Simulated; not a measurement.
# Mo2Br10, PBE: a self-consistent calculation at fixed positions

Program: an electronic-structure code (development build), plane waves with its own PAW datasets. The cell is a known structure type with other elements put in, at an estimated volume. It was generated, and needn't be a real material.

## Input

Lengths are in Å, energies in eV and positions fractional. Keys for the starting density, mixing and convergence are left out.

```yaml
crystal:
  lattice:
    - [4.052038, -0.935199, 5.559572]
    - [-3.077914, 9.015523, 0.0]
    - [-3.0191, -0.935199, 5.559572]
  atoms:
    - { symbol: Mo, position: [0.71329, 0.71659, 0.89777] }
    - { symbol: Mo, position: [0.28671, 0.28341, 0.10223] }
    - { symbol: Br, position: [0.3066, 0.54412, 0.2504] }
    - { symbol: Br, position: [0.6934, 0.45588, 0.7496] }
    - { symbol: Br, position: [0.8656, 0.64142, 0.1269] }
    - { symbol: Br, position: [0.1344, 0.35858, 0.8731] }
    - { symbol: Br, position: [0.4981, 0.7371, 0.7031] }
    - { symbol: Br, position: [0.5019, 0.2629, 0.2969] }
    - { symbol: Br, position: [0.0757, 0.83926, 0.5651] }
    - { symbol: Br, position: [0.9243, 0.16074, 0.4349] }
    - { symbol: Br, position: [0.6888, 0.93418, 0.0662] }
    - { symbol: Br, position: [0.3112, 0.06582, 0.9338] }
kpoints:
  mp_grid: { grid: [3, 2, 3], shift: [0.0, 0.5, 0.0] }
magnetization:
  spin_polarized: false
scf:
  occupations: { method: fermi_dirac }
  lower_state_search: "off"
hamiltonian:
  pseudopotentials: { kind: paw }
  xc: pbe
basis:
  ecutwfc: 420
```

## Result

- Free energy: -37749.1689 eV per cell, -3145.7641 eV per atom (its zero depends on the PAW datasets)
- Energy extrapolated to zero smearing: -37748.9800 eV per cell
- Valence electrons: 98
- k-points at the start of the run: 9
- Spin: not polarised

Electrons near each atom are the smooth valence density's integral over a sphere (radii in Å: Mo 1.40, Br 1.40). The spheres may overlap, only waves up to 11 Å⁻¹ are summed, and the values aren't ionic charges.

| Atom | Electrons |
|---|---|
| Mo 1 | 12.76 |
| Mo 2 | 12.76 |
| Br 3 | 6.11 |
| Br 4 | 6.11 |
| Br 5 | 6.11 |
| Br 6 | 6.11 |
| Br 7 | 6.11 |
| Br 8 | 6.11 |
| Br 9 | 6.10 |
| Br 10 | 6.10 |
| Br 11 | 6.10 |
| Br 12 | 6.10 |

Long-wave Fourier components of the smooth valence density, as its integral over the cell times exp(-iG·r), in electrons:

| h k l | d, Å | Re | Im |
|---|---|---|---|
| 0 1 0 | 8.891 | -8.23 | 0.00 |
| 1 -1 0 | 5.943 | 28.0 | 0.00 |
| 1 0 0 | 5.818 | -7.14 | 0.00 |
| 0 0 1 | 5.648 | 22.7 | 0.00 |
| 1 0 1 | 5.560 | -19.9 | 0.00 |
| 0 1 1 | 5.211 | -20.4 | 0.00 |
| 1 -1 1 | 5.110 | 19.0 | 0.00 |
| 0 2 0 | 4.445 | -19.6 | 0.00 |
| 0 1 -1 | 4.421 | 10.8 | 0.00 |
| 1 1 1 | 4.397 | -12.3 | 0.00 |
| 1 -2 0 | 4.369 | -4.19 | 0.00 |
| 1 1 0 | 4.223 | -19.5 | 0.00 |
| 0 2 1 | 3.846 | -8.96 | 0.00 |
| 1 -2 1 | 3.792 | 10.9 | 0.00 |

This state isn't known to be the ground state.
